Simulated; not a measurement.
# HfF2, r2SCAN with spin-orbit coupling: a self-consistent calculation at fixed positions

Program: an electronic-structure code (development build), plane waves with its own PAW datasets. The cell is a known structure type with other elements put in, at an estimated volume. It was generated, and needn't be a real material.

## Input

Lengths are in Å, energies in eV and positions fractional. Keys for the starting density, mixing and convergence are left out.

```yaml
crystal:
  lattice:
    - [0.0, 2.65574, 2.65574]
    - [2.65574, 0.0, 2.65574]
    - [2.65574, 2.65574, 0.0]
  atoms:
    - { symbol: Hf, position: [0.0, 0.0, 0.0] }
    - { symbol: F, position: [0.25, 0.25, 0.25] }
    - { symbol: F, position: [0.75, 0.75, 0.75] }
kpoints:
  mp_grid: { grid: [6, 6, 6], shift: [0.0, 0.0, 0.0] }
magnetization:
  noncollinear: true
  spin_orbit: true
scf:
  occupations: { method: fermi_dirac }
hamiltonian:
  pseudopotentials: { kind: paw_fr }
  xc: r2scan
basis:
  ecutwfc: 500
```

## Result

- Free energy: -17328.1031 eV per cell, -5776.0344 eV per atom (its zero depends on the PAW datasets)
- Energy extrapolated to zero smearing: -17328.0719 eV per cell
- Valence electrons: 40
- k-points at the start of the run: 16
- Spin: spinor wavefunctions, with every site's spin moment under 0.01 μB

Electrons near each atom are the smooth valence density's integral over a sphere (radii in Å: Hf 1.40, F 0.96). The spheres may overlap, only waves up to 11 Å⁻¹ are summed, and the values aren't ionic charges.

| Atom | Electrons |
|---|---|
| Hf 1 | 23.90 |
| F 2 | 6.80 |
| F 3 | 6.80 |

Long-wave Fourier components of the smooth valence density, as its integral over the cell times exp(-iG·r), in electrons:

| h k l | d, Å | Re | Im |
|---|---|---|---|
| 0 0 1 | 3.067 | 17.5 | 0.00 |
| 0 1 0 | 3.067 | 17.5 | 0.00 |
| 1 0 0 | 3.067 | 17.5 | 0.00 |
| 1 1 1 | 3.067 | 17.5 | 0.00 |
| 0 1 1 | 2.656 | 5.93 | 0.00 |
| 1 0 1 | 2.656 | 5.93 | 0.00 |
| 1 1 0 | 2.656 | 5.93 | 0.00 |
| 0 1 -1 | 1.878 | 18.8 | 0.00 |
| 1 0 -1 | 1.878 | 18.8 | 0.00 |
| 1 1 2 | 1.878 | 18.8 | 0.00 |
| 1 -1 0 | 1.878 | 18.8 | 0.00 |
| 1 2 1 | 1.878 | 18.8 | 0.00 |
| 2 1 1 | 1.878 | 18.8 | 0.00 |
| 0 1 2 | 1.601 | 8.85 | 0.00 |

A later search on this cell and these settings reached a state 85 meV per atom lower, so the state above isn't the ground state.
